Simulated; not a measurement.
# Si2DyPd2, HSE06: a self-consistent calculation at fixed positions

Program: an electronic-structure code (development build), plane waves with its own PAW datasets. The cell is a known structure type with other elements put in, at an estimated volume. It was generated, and needn't be a real material.

## Input

Lengths are in Å, energies in eV and positions fractional. Keys for the starting density, mixing and convergence are left out.

```yaml
crystal:
  lattice:
    - [0.0, 4.040917, 0.0]
    - [4.040917, 0.0, 0.0]
    - [2.020459, 2.020459, -4.861938]
  atoms:
    - { symbol: Si, position: [0.39, 0.39, 0.22] }
    - { symbol: Si, position: [0.61, 0.61, 0.78] }
    - { symbol: Dy, position: [0.0, 0.0, 0.0] }
    - { symbol: Pd, position: [0.75, 0.25, 0.5] }
    - { symbol: Pd, position: [0.25, 0.75, 0.5] }
kpoints:
  mp_grid: { grid: [3, 3, 2], shift: [0, 0, 0] }
magnetization:
  spin_polarized: false
scf:
  occupations: { method: fermi_dirac }
hamiltonian:
  pseudopotentials: { kind: paw }
  xc: hse06
basis:
  ecutwfc: 420
```

## Result

The hybrid ran on the mesh above. Its free energy and density were then corrected to a 5×5×4 mesh, by adding the change that a PBE run showed between the two meshes.

- Free energy: -25827.8356 eV per cell, -5165.5671 eV per atom (its zero depends on the PAW datasets)
- Valence electrons: 64
- k-points at the start of the run: 8
- Spin: not polarised

Electrons near each atom are the smooth valence density's integral over a sphere (radii in Å: Si 1.40, Dy 1.40, Pd 1.40). The spheres may overlap, only waves up to 11 Å⁻¹ are summed, and the values aren't ionic charges.

| Atom | Electrons |
|---|---|
| Si 1 | 3.97 |
| Si 2 | 3.97 |
| Dy 3 | 17.92 |
| Pd 4 | 17.69 |
| Pd 5 | 17.69 |

Long-wave Fourier components of the smooth valence density, as its integral over the cell times exp(-iG·r), in electrons:

| h k l | d, Å | Re | Im |
|---|---|---|---|
| 0 0 1 | 4.862 | -12.9 | 0.00 |
| 0 1 0 | 3.732 | 11.7 | 0.00 |
| 0 1 1 | 3.732 | 11.7 | 0.00 |
| 1 0 0 | 3.732 | 11.7 | 0.00 |
| 1 0 1 | 3.732 | 11.7 | 0.00 |
| 1 1 1 | 2.857 | -8.36 | 0.00 |
| 1 -1 0 | 2.857 | -8.37 | 0.00 |
| 0 1 -1 | 2.528 | 11.5 | 0.00 |
| 1 0 -1 | 2.528 | 11.5 | 0.00 |
| 0 1 2 | 2.528 | 11.5 | 0.00 |
| 1 0 2 | 2.528 | 11.5 | 0.00 |
| 1 1 0 | 2.463 | 30.4 | 0.00 |
| 1 -1 1 | 2.463 | 30.4 | 0.00 |
| 1 -1 -1 | 2.463 | 30.4 | 0.00 |

A later search on this cell and these settings reached a state 108 meV per atom lower, so the state above isn't the ground state.
